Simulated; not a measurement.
# FGa2Te4, a composed functional: a self-consistent calculation at fixed positions

Program: an electronic-structure code (development build), plane waves with its own PAW datasets. The cell is a known structure type with other elements put in, at an estimated volume. It was generated, and needn't be a real material.

## Input

Lengths are in Å, energies in eV and positions fractional. Keys for the starting density, mixing and convergence are left out.

```yaml
crystal:
  lattice:
    - [0.0, 5.955722, 0.0]
    - [5.955722, 0.0, 0.0]
    - [2.977861, 2.977861, -5.771957]
  atoms:
    - { symbol: F, position: [0.0, 0.0, 0.0] }
    - { symbol: Ga, position: [0.75, 0.25, 0.5] }
    - { symbol: Ga, position: [0.5, 0.5, 0.0] }
    - { symbol: Te, position: [0.395, 0.405, 0.73] }
    - { symbol: Te, position: [0.595, 0.125, 0.27] }
    - { symbol: Te, position: [0.875, 0.865, 0.73] }
    - { symbol: Te, position: [0.135, 0.605, 0.27] }
kpoints:
  mp_grid: { grid: [4, 4, 3], shift: [0.0, 0.0, 0.5] }
magnetization:
  spin_polarized: false
scf:
  occupations: { method: fermi_dirac }
  lower_state_search: "off"
hamiltonian:
  pseudopotentials: { kind: paw }
  xc: { exchange: r2scan, correlation: pbesol }
basis:
  ecutwfc: 500
```

## Result

- Free energy: -36418.1841 eV per cell, -5202.5977 eV per atom (its zero depends on the PAW datasets)
- Energy extrapolated to zero smearing: -36418.1074 eV per cell
- Valence electrons: 97
- k-points at the start of the run: 26
- Spin: not polarised

Electrons near each atom are the smooth valence density's integral over a sphere (radii in Å: F 0.96, Ga 1.40, Te 1.40). The spheres may overlap, only waves up to 11 Å⁻¹ are summed, and the values aren't ionic charges.

| Atom | Electrons |
|---|---|
| F 1 | 6.61 |
| Ga 2 | 12.29 |
| Ga 3 | 12.32 |
| Te 4 | 14.11 |
| Te 5 | 14.11 |
| Te 6 | 14.11 |
| Te 7 | 14.11 |

Long-wave Fourier components of the smooth valence density, as its integral over the cell times exp(-iG·r), in electrons:

| h k l | d, Å | Re | Im |
|---|---|---|---|
| 0 0 1 | 5.772 | -0.16 | 0.00 |
| 0 1 0 | 5.293 | -7.96 | -9.96 |
| 0 1 1 | 5.293 | -7.96 | 9.96 |
| 1 0 0 | 5.293 | -7.96 | 9.96 |
| 1 0 1 | 5.293 | -7.96 | -9.96 |
| 1 1 1 | 4.211 | 6.57 | 0.00 |
| 1 -1 0 | 4.211 | 6.57 | 0.00 |
| 1 1 0 | 3.402 | 25.1 | 40.7 |
| 1 1 2 | 3.402 | 25.1 | -40.7 |
| 1 -1 1 | 3.402 | 25.1 | 40.7 |
| 1 -1 -1 | 3.402 | 25.1 | -40.7 |
| 0 1 2 | 3.232 | -0.57 | -10.0 |
| 0 1 -1 | 3.232 | -0.57 | 10.0 |
| 1 0 2 | 3.232 | -0.57 | 10.0 |

This state isn't known to be the ground state.
